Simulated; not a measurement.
# ReTi, PBE: a self-consistent calculation at fixed positions

Program: an electronic-structure code (development build), plane waves with its own PAW datasets. The cell matches entry 1523516 of the Crystallography Open Database, at 1.001 times its volume per atom.

## Input

Lengths are in Å, energies in eV and positions fractional. Keys for the starting density, mixing and convergence are left out.

```yaml
crystal:
  lattice:
    - [3.119404, 0.0, 0.0]
    - [0.0, 3.119404, 0.0]
    - [0.0, 0.0, 3.119404]
  atoms:
    - { symbol: Re, position: [0.0, 0.0, 0.0] }
    - { symbol: Ti, position: [0.5, 0.5, 0.5] }
kpoints:
  mp_grid: { grid: [6, 6, 6], shift: [0.0, 0.0, 0.0] }
magnetization:
  spin_polarized: false
scf:
  occupations: { method: fermi_dirac }
  lower_state_search: "off"
hamiltonian:
  pseudopotentials: { kind: paw }
  xc: pbe
basis:
  ecutwfc: 420
```

## Result

- Free energy: -13368.5639 eV per cell, -6684.2820 eV per atom (its zero depends on the PAW datasets)
- Energy extrapolated to zero smearing: -13368.5399 eV per cell
- Valence electrons: 27
- k-points at the start of the run: 20
- Spin: not polarised

Electrons near each atom are the smooth valence density's integral over a sphere (radii in Å: Re 1.40, Ti 1.40). The spheres may overlap, only waves up to 11 Å⁻¹ are summed, and the values aren't ionic charges.

| Atom | Electrons |
|---|---|
| Re 1 | 13.77 |
| Ti 2 | 11.35 |

Long-wave Fourier components of the smooth valence density, as its integral over the cell times exp(-iG·r), in electrons:

| h k l | d, Å | Re | Im |
|---|---|---|---|
| 0 0 1 | 3.119 | 1.03 | 0.00 |
| 0 1 0 | 3.119 | 1.03 | 0.00 |
| 1 0 0 | 3.119 | 1.03 | 0.00 |
| 0 1 1 | 2.206 | 10.8 | 0.00 |
| 0 1 -1 | 2.206 | 10.8 | 0.00 |
| 1 0 1 | 2.206 | 10.8 | 0.00 |
| 1 0 -1 | 2.206 | 10.8 | 0.00 |
| 1 1 0 | 2.206 | 10.8 | 0.00 |
| 1 -1 0 | 2.206 | 10.8 | 0.00 |
| 1 1 1 | 1.801 | -0.51 | 0.00 |
| 1 1 -1 | 1.801 | -0.51 | 0.00 |
| 1 -1 1 | 1.801 | -0.51 | 0.00 |
| 1 -1 -1 | 1.801 | -0.51 | 0.00 |
| 0 0 2 | 1.560 | 5.74 | 0.00 |

This state isn't known to be the ground state.
